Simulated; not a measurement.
# GeSrP2O8, a composed functional: a self-consistent calculation at fixed positions

Program: an electronic-structure code (development build), plane waves with its own PAW datasets. The cell matches entry 1563127 of the Crystallography Open Database, at 1.019 times its volume per atom.

## Input

Lengths are in Å, energies in eV and positions fractional. Keys for the starting density, mixing and convergence are left out.

```yaml
crystal:
  lattice:
    - [3.95973993, 2.55230762, 0.0]
    - [3.95973993, -2.55230762, 0.0]
    - [0.52468126, 0.0, -7.38470489]
  atoms:
    - { symbol: Ge, position: [0.0, 0.0, 0.0] }
    - { symbol: Sr, position: [0.0, 0.0, 0.5] }
    - { symbol: P, position: [0.3665, 0.3665, 0.794] }
    - { symbol: P, position: [0.6335, 0.6335, 0.206] }
    - { symbol: O, position: [0.232, 0.232, 0.9533] }
    - { symbol: O, position: [0.768, 0.768, 0.0467] }
    - { symbol: O, position: [0.3095, 0.3095, 0.6023] }
    - { symbol: O, position: [0.6905, 0.6905, 0.3977] }
    - { symbol: O, position: [0.7283, 0.2341, 0.8132] }
    - { symbol: O, position: [0.7659, 0.2717, 0.1868] }
    - { symbol: O, position: [0.2717, 0.7659, 0.1868] }
    - { symbol: O, position: [0.2341, 0.7283, 0.8132] }
kpoints:
  mp_grid: { grid: [4, 4, 3], shift: [0.5, 0.5, 0.0] }
magnetization:
  spin_polarized: false
scf:
  occupations: { method: fermi_dirac, width: 0.047 }
  lower_state_search: "off"
hamiltonian:
  pseudopotentials: { kind: paw }
  xc: { exchange: { slater: 0.19, rpw86: 0.81 }, correlation: pbesol }
basis:
  ecutwfc: 420
```

## Result

- Free energy: -13943.8306 eV per cell, -1161.9859 eV per atom (its zero depends on the PAW datasets)
- Energy extrapolated to zero smearing: -13943.8306 eV per cell
- Valence electrons: 82
- k-points at the start of the run: 16
- Spin: not polarised

Electrons near each atom are the smooth valence density's integral over a sphere (radii in Å: Ge 1.40, Sr 1.40, P 1.39, O 0.95). The spheres may overlap, only waves up to 11 Å⁻¹ are summed, and the values aren't ionic charges.

| Atom | Electrons |
|---|---|
| Ge 1 | 14.41 |
| Sr 2 | 7.97 |
| P 3 | 9.61 |
| P 4 | 9.61 |
| O 5 | 5.97 |
| O 6 | 5.97 |
| O 7 | 5.87 |
| O 8 | 5.87 |
| O 9 | 5.93 |
| O 10 | 5.93 |
| O 11 | 5.93 |
| O 12 | 5.93 |

Long-wave Fourier components of the smooth valence density, as the integral over the cell of the density times exp(-iG·r), in electrons:

| h k l | d, Å | Re | Im |
|---|---|---|---|
| 0 0 1 | 7.385 | 17.2 | 0.00 |
| 0 1 0 | 4.287 | 10.8 | 0.00 |
| 1 0 0 | 4.287 | 10.8 | 0.00 |
| 1 1 0 | 3.950 | 18.5 | 0.00 |
| 0 1 1 | 3.771 | 19.6 | 0.00 |
| 1 0 1 | 3.771 | 19.6 | 0.00 |
| 0 0 2 | 3.692 | 9.52 | 0.00 |
| 0 1 -1 | 3.647 | -3.79 | 0.00 |
| 1 0 -1 | 3.647 | -3.79 | 0.00 |
| 1 1 1 | 3.590 | -3.05 | 0.00 |
| 1 1 -1 | 3.385 | 19.5 | 0.00 |
| 0 1 2 | 2.853 | 13.1 | 0.00 |
| 1 0 2 | 2.853 | 13.1 | 0.00 |
| 1 1 2 | 2.798 | -4.45 | 0.00 |

This state isn't known to be the ground state.
